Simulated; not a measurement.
# Pt4Ge4, a composed functional: a self-consistent calculation at fixed positions

Program: an electronic-structure code (development build), plane waves with its own PAW datasets. The cell is strained, with displaced atoms. It was generated, and needn't be a real material.

## Input

Lengths are in Å, energies in eV and positions fractional. Keys for the starting density, mixing and convergence are left out.

```yaml
crystal:
  lattice:
    - [5.699466, -0.006451, -0.004301]
    - [-0.00417, 3.688238, 0.001049]
    - [-0.004576, 0.001726, 6.075505]
  atoms:
    - { symbol: Pt, position: [0.001847, 0.260917, 0.217849] }
    - { symbol: Pt, position: [0.500083, 0.728113, 0.673647] }
    - { symbol: Pt, position: [0.457908, 0.306589, 0.352264] }
    - { symbol: Pt, position: [0.997313, 0.740513, 0.833179] }
    - { symbol: Ge, position: [0.180895, 0.289054, 0.569093] }
    - { symbol: Ge, position: [0.297439, 0.819916, 0.087295] }
    - { symbol: Ge, position: [0.707123, 0.221936, 0.948581] }
    - { symbol: Ge, position: [0.84965, 0.769902, 0.424472] }
kpoints:
  mp_grid: { grid: [3, 5, 3], shift: [0.0, 0.0, 0.5] }
magnetization:
  spin_polarized: false
scf:
  occupations: { method: fermi_dirac, width: 0.1038 }
  lower_state_search: "off"
hamiltonian:
  pseudopotentials: { kind: paw }
  xc: { exchange: r2scan, correlation: pbe }
basis:
  ecutwfc: 500
```

## Result

- Free energy: -67349.4374 eV per cell, -8418.6797 eV per atom (its zero depends on the PAW datasets)
- Energy extrapolated to zero smearing: -67349.3945 eV per cell
- Valence electrons: 128
- k-points at the start of the run: 23
- Spin: not polarised

Electrons near each atom are the smooth valence density's integral over a sphere (radii in Å: Pt 1.40, Ge 1.40). The spheres may overlap, only waves up to 11 Å⁻¹ are summed, and the values aren't ionic charges.

| Atom | Electrons |
|---|---|
| Pt 1 | 17.53 |
| Pt 2 | 17.18 |
| Pt 3 | 17.53 |
| Pt 4 | 17.28 |
| Ge 5 | 14.01 |
| Ge 6 | 13.30 |
| Ge 7 | 13.17 |
| Ge 8 | 13.36 |

Long-wave Fourier components of the smooth valence density, as its integral over the cell times exp(-iG·r), in electrons:

| h k l | d, Å | Re | Im |
|---|---|---|---|
| 0 0 1 | 6.075 | -5.66 | -3.38 |
| 1 0 0 | 5.699 | 5.98 | -5.07 |
| 1 0 -1 | 4.160 | 11.9 | 7.85 |
| 1 0 1 | 4.154 | 4.21 | 1.13 |
| 0 1 0 | 3.688 | -2.70 | 0.06 |
| 0 1 1 | 3.154 | -14.2 | 1.71 |
| 0 1 -1 | 3.152 | 32.1 | 4.28 |
| 1 -1 0 | 3.100 | 3.76 | 1.16 |
| 1 1 0 | 3.093 | 0.11 | 2.54 |
| 0 0 2 | 3.038 | -0.96 | 4.48 |
| 2 0 0 | 2.850 | 15.3 | 7.64 |
| 1 -1 -1 | 2.763 | -32.9 | -3.83 |
| 1 -1 1 | 2.760 | -36.2 | -8.04 |
| 1 1 -1 | 2.757 | 28.6 | -2.90 |

This state isn't known to be the ground state.
